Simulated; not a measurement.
# RbPrO2, PBE: a self-consistent calculation at fixed positions

Program: an electronic-structure code (development build), plane waves with its own PAW datasets. The cell is a known structure type with other elements put in, at an estimated volume. It was generated, and needn't be a real material.

## Input

Lengths are in Å, energies in eV and positions fractional. Keys for the starting density, mixing and convergence are left out.

```yaml
crystal:
  lattice:
    - [3.50833192, 0.0, 0.0]
    - [-1.75416646, 3.03830902, 0.0]
    - [0.0, -2.02553565, 6.58671869]
  atoms:
    - { symbol: Rb, position: [0.0, 0.0, 0.0] }
    - { symbol: Pr, position: [0.5, 0.0, 0.5], spin: 2, spin_axis: [1.0, 0.0, 0.0] }
    - { symbol: O, position: [0.223, 0.446, 0.669] }
    - { symbol: O, position: [0.777, 0.554, 0.331] }
kpoints:
  mp_grid: { grid: [6, 6, 3], shift: [0.0, 0.0, 0.5] }
magnetization:
  noncollinear: true
  spin_orbit: false
  spin_spiral: { q: [0.0, 0.0, 0.0] }
scf:
  occupations: { method: fermi_dirac }
hamiltonian:
  pseudopotentials: { kind: paw }
  xc: pbe
basis:
  ecutwfc: 420
```

## Result

- Free energy: -11341.7894 eV per cell, -2835.4473 eV per atom (its zero depends on the PAW datasets)
- Energy extrapolated to zero smearing: -11341.7089 eV per cell
- Valence electrons: 34
- k-points at the start of the run: 34
- Spin: spinor wavefunctions

Electrons near each atom are the smooth valence density's integral over a sphere (radii in Å: Rb 1.40, Pr 1.40, O 0.95). The spheres may overlap, only waves up to 11 Å⁻¹ are summed, and the values aren't ionic charges. The spin moments are the program's own, under a smooth weight round each atom that overlaps its neighbours', so an atom can show some of a neighbour's spin and they needn't add up to the total. Each is in the spiral's frame at its atom.

| Atom | Electrons | Spin moment (x, y, z), μB |
|---|---|---|
| Rb 1 | 7.52 | 0.01, 0.00, 0.00 |
| Pr 2 | 10.72 | 1.77, 0.00, 0.00 |
| O 3 | 5.69 | 0.03, 0.00, 0.00 |
| O 4 | 5.69 | 0.03, 0.00, 0.00 |

Long-wave Fourier components of the smooth valence density, as its integral over the cell times exp(-iG·r), in electrons:

| h k l | d, Å | Re | Im |
|---|---|---|---|
| 0 0 1 | 6.587 | -8.94 | 0.00 |
| 0 0 2 | 3.293 | 5.91 | 0.00 |
| 1 0 0 | 3.003 | 0.06 | 0.00 |
| 1 -1 0 | 3.003 | 0.06 | 0.00 |
| 0 1 -1 | 3.003 | 0.06 | 0.00 |
| 1 -1 1 | 2.904 | 0.97 | 0.00 |
| 0 1 0 | 2.904 | 0.97 | 0.00 |
| 1 0 -1 | 2.904 | 0.97 | 0.00 |
| 1 0 1 | 2.588 | 14.3 | 0.00 |
| 0 1 -2 | 2.588 | 14.3 | 0.00 |
| 1 -1 -1 | 2.588 | 14.3 | 0.00 |
| 0 1 1 | 2.409 | 4.67 | 0.00 |
| 1 0 -2 | 2.409 | 4.67 | 0.00 |
| 1 -1 2 | 2.409 | 4.67 | 0.00 |

This state isn't known to be the ground state. An open f shell has many self-consistent states, and a run often ends in a higher one.
